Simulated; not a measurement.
# O2Cu2Cs2, a composed functional +U: a self-consistent calculation at fixed positions

Program: an electronic-structure code (development build), plane waves with its own PAW datasets. The cell matches entry 1536958 of the Crystallography Open Database, at 0.960 times its volume per atom.

## Input

Lengths are in Å, energies in eV and positions fractional. Keys for the starting density, mixing and convergence are left out.

```yaml
crystal:
  lattice:
    - [2.90999834, 5.05044296, 0.0]
    - [2.90999834, -5.05044296, 0.0]
    - [0.0, 0.0, -5.01788492]
  atoms:
    - { symbol: O, position: [0.8739, 0.1261, 0.75] }
    - { symbol: O, position: [0.1261, 0.8739, 0.25] }
    - { symbol: Cu, position: [0.0, 0.0, 0.0] }
    - { symbol: Cu, position: [0.0, 0.0, 0.5] }
    - { symbol: Cs, position: [0.3285, 0.6715, 0.75] }
    - { symbol: Cs, position: [0.6715, 0.3285, 0.25] }
kpoints:
  mp_grid: { grid: [4, 4, 4], shift: [0.5, 0.5, 0.5] }
magnetization:
  spin_polarized: true
scf:
  occupations: { method: fermi_dirac, width: 0.0329 }
hamiltonian:
  pseudopotentials: { kind: paw }
  xc:
    exchange: { pbe: { weight: 1.0, kappa: 0.78, mu: 0.1157 } }
    correlation: { lda: 1.0 }
  hubbard:
    projectors: all-electron-ortho-atomic
    sites: [{ species: Cu, l: d, u: 7.57, j: 0.76 }]
basis:
  ecutwfc: 420
```

## Result

- Free energy: -25616.5912 eV per cell, -4269.4319 eV per atom (its zero depends on the PAW datasets)
- Energy extrapolated to zero smearing: -25616.5912 eV per cell
- Valence electrons: 68
- k-points at the start of the run: 12
- Spin: collinear, with every site's spin moment under 0.01 μB

Electrons near each atom are the smooth valence density's integral over a sphere (radii in Å: O 0.95, Cu 1.40, Cs 1.40). The spheres may overlap, only waves up to 11 Å⁻¹ are summed, and the values aren't ionic charges.

| Atom | Electrons |
|---|---|
| O 1 | 5.70 |
| O 2 | 5.70 |
| Cu 3 | 19.47 |
| Cu 4 | 19.47 |
| Cs 5 | 6.70 |
| Cs 6 | 6.70 |

Long-wave Fourier components of the smooth valence density, as its integral over the cell times exp(-iG·r), in electrons:

| h k l | d, Å | Re | Im |
|---|---|---|---|
| 1 -1 0 | 5.050 | 27.5 | 0.00 |
| 0 1 0 | 5.043 | 36.6 | 0.00 |
| 1 0 0 | 5.043 | 36.6 | 0.00 |
| 1 -1 1 | 3.560 | -16.8 | 0.00 |
| 1 -1 -1 | 3.560 | 16.8 | 0.00 |
| 1 -2 0 | 2.914 | 27.9 | 0.00 |
| 2 -1 0 | 2.914 | 27.9 | 0.00 |
| 1 1 0 | 2.910 | 43.1 | 0.00 |
| 2 -2 0 | 2.525 | 17.3 | 0.00 |
| 0 2 0 | 2.521 | 24.3 | 0.00 |
| 2 0 0 | 2.521 | 24.3 | 0.00 |
| 1 -2 1 | 2.520 | -5.55 | 0.00 |
| 1 -2 -1 | 2.520 | 5.55 | 0.00 |
| 2 -1 1 | 2.520 | -5.55 | 0.00 |

This state isn't known to be the ground state.
